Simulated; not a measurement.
# Sm2P4Cu2, PBE: a self-consistent calculation at fixed positions

Program: an electronic-structure code (development build), plane waves with its own PAW datasets. The cell is strained, with displaced atoms. It was generated, and needn't be a real material.

## Input

Lengths are in Å, energies in eV and positions fractional. Keys for the starting density, mixing and convergence are left out.

```yaml
crystal:
  lattice:
    - [-0.143665, 3.972198, 0.0215]
    - [3.783994, -0.143665, 0.221727]
    - [1.259031, 1.859857, -9.8491]
  atoms:
    - { symbol: Sm, position: [0.101232, 0.05927, 0.780211] }
    - { symbol: Sm, position: [0.880944, 0.897431, 0.214497] }
    - { symbol: P, position: [0.282959, 0.355341, 0.336335] }
    - { symbol: P, position: [0.668198, 0.65714, 0.711605] }
    - { symbol: Cu, position: [0.718239, 0.226278, 0.487369] }
    - { symbol: Cu, position: [0.262715, 0.739651, 0.497082] }
    - { symbol: P, position: [0.528326, 0.90534, 0.998222] }
    - { symbol: P, position: [0.970147, 0.459134, 0.010116] }
kpoints:
  mp_grid: { grid: [5, 5, 2], shift: [0.5, 0.5, 0.0] }
magnetization:
  spin_polarized: true
scf:
  occupations: { method: fermi_dirac }
hamiltonian:
  pseudopotentials: { kind: paw }
  xc: pbe
basis:
  ecutwfc: 420
```

## Result

- Free energy: -32765.8632 eV per cell, -4095.7329 eV per atom (its zero depends on the PAW datasets)
- Energy extrapolated to zero smearing: -32765.6376 eV per cell
- Valence electrons: 90
- k-points at the start of the run: 26
- Spin: collinear
- Total spin moment of the cell: about 0.2 μB

Electrons near each atom are the smooth valence density's integral over a sphere (radii in Å: Sm 1.40, P 1.39, Cu 1.40). The spheres may overlap, only waves up to 11 Å⁻¹ are summed, and the values aren't ionic charges. The spin moments are the program's own, from other spheres that don't overlap.

| Atom | Electrons | Spin moment, μB |
|---|---|---|
| Sm 1 | 13.94 | -5.16 |
| Sm 2 | 13.85 | 5.32 |
| P 3 | 4.60 | -0.06 |
| P 4 | 4.50 | 0.10 |
| Cu 5 | 18.39 | 0.00 |
| Cu 6 | 18.49 | -0.02 |
| P 7 | 4.40 | 0.01 |
| P 8 | 4.47 | 0.01 |

Long-wave Fourier components of the smooth valence density, as its integral over the cell times exp(-iG·r), in electrons:

| h k l | d, Å | Re | Im |
|---|---|---|---|
| 0 0 1 | 9.920 | -25.1 | -1.40 |
| 0 0 2 | 4.960 | 13.3 | 3.67 |
| 1 0 0 | 3.900 | 10.2 | 1.38 |
| 1 0 1 | 3.874 | 18.1 | 2.60 |
| 0 1 0 | 3.772 | 16.1 | 3.56 |
| 0 1 1 | 3.617 | 7.95 | 3.10 |
| 0 1 -1 | 3.442 | -1.87 | 0.26 |
| 1 0 -1 | 3.426 | -1.34 | 2.03 |
| 1 0 2 | 3.374 | -10.6 | -1.84 |
| 0 0 3 | 3.307 | -33.2 | -7.19 |
| 0 1 2 | 3.117 | -4.46 | -1.66 |
| 0 1 -2 | 2.900 | -17.9 | -1.63 |
| 1 -1 0 | 2.835 | -11.8 | 1.89 |
| 1 0 -2 | 2.829 | -19.2 | -0.09 |

This state isn't known to be the ground state. An open f shell has many self-consistent states, and a run often ends in a higher one.
